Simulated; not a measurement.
# BaEr2NiO5, PBE: a self-consistent calculation at fixed positions

Program: an electronic-structure code (development build), plane waves with its own PAW datasets. The cell is disordered. It was generated, and needn't be a real material.

## Input

Lengths are in Å, energies in eV and positions fractional. Keys for the starting density, mixing and convergence are left out.

```yaml
crystal:
  lattice:
    - [5.711514, 0.793946, 0.615884]
    - [1.620191, 5.583866, -1.27075]
    - [0.630737, -0.016485, 4.579966]
  atoms:
    - { symbol: Ba, position: [0.129795, 0.011119, 0.018051] }
    - { symbol: Er, position: [0.557586, 0.663235, 0.293208] }
    - { symbol: Er, position: [0.123708, 0.48068, 0.760826] }
    - { symbol: Ni, position: [0.559571, 0.184619, 0.233449] }
    - { symbol: O, position: [0.851951, 0.395321, 0.494837] }
    - { symbol: O, position: [0.109939, 0.707848, 0.376017] }
    - { symbol: O, position: [0.201035, 0.399289, 0.220761] }
    - { symbol: O, position: [0.549764, 0.296447, 0.835121] }
    - { symbol: O, position: [0.491446, 0.065561, 0.616944] }
kpoints:
  mp_grid: { grid: [4, 4, 4], shift: [0.5, 0.5, 0.5] }
magnetization:
  spin_polarized: false
scf:
  occupations: { method: fermi_dirac }
  lower_state_search: "off"
hamiltonian:
  pseudopotentials: { kind: paw }
  xc: pbe
basis:
  ecutwfc: 420
```

## Result

- Free energy: -38793.8156 eV per cell, -4310.4240 eV per atom (its zero depends on the PAW datasets)
- Energy extrapolated to zero smearing: -38793.2502 eV per cell
- Valence electrons: 102
- k-points at the start of the run: 32
- Spin: not polarised

Electrons near each atom are the smooth valence density's integral over a sphere (radii in Å: Ba 1.40, Er 1.40, Ni 1.38, O 0.95). The spheres may overlap, only waves up to 11 Å⁻¹ are summed, and the values aren't ionic charges.

| Atom | Electrons |
|---|---|
| Ba 1 | 7.52 |
| Er 2 | 20.07 |
| Er 3 | 20.17 |
| Ni 4 | 17.71 |
| O 5 | 5.51 |
| O 6 | 5.53 |
| O 7 | 5.58 |
| O 8 | 5.45 |
| O 9 | 5.55 |

Long-wave Fourier components of the smooth valence density, as its integral over the cell times exp(-iG·r), in electrons:

| h k l | d, Å | Re | Im |
|---|---|---|---|
| 0 1 0 | 5.271 | -21.8 | -10.5 |
| 1 0 0 | 5.068 | -16.1 | -8.01 |
| 1 1 0 | 4.862 | -11.7 | 13.2 |
| 0 0 1 | 4.287 | -5.67 | -16.4 |
| 1 0 1 | 3.999 | 17.5 | 21.7 |
| 0 1 -1 | 3.948 | -0.98 | 0.31 |
| 1 1 1 | 3.294 | -5.78 | -6.97 |
| 1 1 -1 | 3.142 | 12.0 | 18.8 |
| 1 -1 1 | 3.088 | 2.80 | -14.5 |
| 1 -1 0 | 3.049 | -15.3 | 2.54 |
| 0 1 1 | 2.928 | 11.2 | -13.5 |
| 1 2 0 | 2.916 | 33.6 | 9.21 |
| 1 0 -1 | 2.838 | -11.1 | -30.1 |
| 2 1 0 | 2.812 | 5.11 | 11.9 |

This state isn't known to be the ground state.
